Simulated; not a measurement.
# In6W2, PBE: a self-consistent calculation at fixed positions

Program: an electronic-structure code (development build), plane waves with its own PAW datasets. The cell is a known structure type with other elements put in, at an estimated volume. It was generated, and needn't be a real material.

## Input

Lengths are in Å, energies in eV and positions fractional. Keys for the starting density, mixing and convergence are left out.

```yaml
crystal:
  lattice:
    - [4.61601524, 4.61601524, 0.0]
    - [0.0, 4.61601524, 4.61601524]
    - [4.61601524, 0.0, 4.61601524]
  atoms:
    - { symbol: In, position: [0.0, 0.5, 0.0] }
    - { symbol: In, position: [0.5, 0.0, 0.5] }
    - { symbol: In, position: [0.0, 0.0, 0.5] }
    - { symbol: In, position: [0.5, 0.5, 0.0] }
    - { symbol: In, position: [0.0, 0.5, 0.5] }
    - { symbol: In, position: [0.5, 0.0, 0.0] }
    - { symbol: W, position: [0.0, 0.0, 0.0], spin: 1.0 }
    - { symbol: W, position: [0.5, 0.5, 0.5], spin: 1.0 }
kpoints:
  mp_grid: { grid: [4, 4, 4], shift: [0.0, 0.0, 0.0] }
magnetization:
  spin_polarized: true
scf:
  occupations: { method: methfessel_paxton, width: 0.0241 }
hamiltonian:
  pseudopotentials: { kind: paw }
  xc: pbe
basis:
  ecutwfc: 420
```

## Result

- Free energy: -54349.9688 eV per cell, -6793.7461 eV per atom (its zero depends on the PAW datasets)
- Energy extrapolated to zero smearing: -54349.9686 eV per cell
- Valence electrons: 106
- k-points at the start of the run: 8
- Spin: collinear
- Total spin moment of the cell: about 4.8 μB

Electrons near each atom are the smooth valence density's integral over a sphere (radii in Å: In 1.40, W 1.40). The spheres may overlap, only waves up to 11 Å⁻¹ are summed, and the values aren't ionic charges. The spin moments are the program's own, from other spheres that don't overlap.

| Atom | Electrons | Spin moment, μB |
|---|---|---|
| In 1 | 11.38 | 0.01 |
| In 2 | 11.38 | 0.01 |
| In 3 | 11.38 | 0.01 |
| In 4 | 11.38 | 0.01 |
| In 5 | 11.38 | 0.01 |
| In 6 | 11.38 | 0.01 |
| W 7 | 11.97 | 1.97 |
| W 8 | 11.97 | 1.97 |

Long-wave Fourier components of the smooth valence density, as its integral over the cell times exp(-iG·r), in electrons:

| h k l | d, Å | Re | Im |
|---|---|---|---|
| 0 1 1 | 4.616 | 0.84 | 0.00 |
| 1 0 1 | 4.616 | 0.84 | 0.00 |
| 1 1 0 | 4.616 | 0.84 | 0.00 |
| 1 2 1 | 3.264 | -0.34 | 0.00 |
| 2 1 1 | 3.264 | -0.34 | 0.00 |
| 0 1 -1 | 3.264 | -0.34 | 0.00 |
| 1 0 -1 | 3.264 | -0.34 | 0.00 |
| 1 1 2 | 3.264 | -0.34 | 0.00 |
| 1 -1 0 | 3.264 | -0.34 | 0.00 |
| 0 0 2 | 2.665 | 52.8 | 0.00 |
| 0 2 0 | 2.665 | 52.8 | 0.00 |
| 2 0 0 | 2.665 | 52.8 | 0.00 |
| 2 2 2 | 2.665 | 52.8 | 0.00 |
| 0 2 2 | 2.308 | 44.5 | 0.00 |

This state isn't known to be the ground state.
